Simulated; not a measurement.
# PbCl2, r2SCAN50: a self-consistent calculation at fixed positions

Program: an electronic-structure code (development build), plane waves with its own PAW datasets. The cell is a known structure type with other elements put in, then strained and with its atoms displaced. It was generated, and needn't be a real material.

## Input

Lengths are in Å, energies in eV and positions fractional. Keys for the starting density, mixing and convergence are left out.

```yaml
crystal:
  lattice:
    - [3.741489, -0.030993, 0.007374]
    - [-1.897585, 3.363453, -0.022762]
    - [0.029917, -2.26788, 6.326673]
  atoms:
    - { symbol: Pb, position: [0.970234, 0.006369, 0.043386] }
    - { symbol: Cl, position: [0.286259, 0.610815, 0.795142] }
    - { symbol: Cl, position: [0.761056, 0.449406, 0.234872] }
kpoints:
  mp_grid: { grid: [3, 3, 2], shift: [0, 0, 0] }
magnetization:
  spin_polarized: false
scf:
  occupations: { method: fermi_dirac, width: 0.0204 }
hamiltonian:
  pseudopotentials: { kind: paw }
  xc: r2scan50
basis:
  ecutwfc: 500
```

## Result

The hybrid ran on the mesh above. Its free energy and density were then corrected to a 6×6×3 mesh, by adding the change that an r2SCAN run showed between the two meshes.

- Free energy: -14083.2777 eV per cell, -4694.4259 eV per atom (its zero depends on the PAW datasets)
- Valence electrons: 28
- k-points at the start of the run: 10
- Spin: not polarised

Electrons near each atom are the smooth valence density's integral over a sphere (radii in Å: Pb 1.40, Cl 1.28). The spheres may overlap, only waves up to 11 Å⁻¹ are summed, and the values aren't ionic charges.

| Atom | Electrons |
|---|---|
| Pb 1 | 12.23 |
| Cl 2 | 6.35 |
| Cl 3 | 6.50 |

Long-wave Fourier components of the smooth valence density, as its integral over the cell times exp(-iG·r), in electrons:

| h k l | d, Å | Re | Im |
|---|---|---|---|
| 0 0 1 | 6.314 | 13.5 | -3.28 |
| 0 1 -1 | 3.303 | 10.5 | 1.65 |
| 1 -1 0 | 3.235 | 4.56 | 1.61 |
| 1 0 0 | 3.196 | 7.20 | 1.51 |
| 0 0 2 | 3.157 | -0.09 | -2.81 |
| 0 1 0 | 3.145 | 1.39 | 0.92 |
| 1 -1 1 | 3.115 | 0.50 | 0.01 |
| 1 0 -1 | 3.071 | -0.35 | 3.78 |
| 0 1 -2 | 2.748 | 12.2 | 3.35 |
| 1 -1 -1 | 2.690 | 10.7 | 3.78 |
| 1 0 1 | 2.673 | 12.1 | -2.02 |
| 0 1 1 | 2.494 | 2.56 | -0.91 |
| 1 -1 2 | 2.494 | 5.92 | -1.96 |
| 1 0 -2 | 2.466 | 2.91 | 3.93 |

This state isn't known to be the ground state.
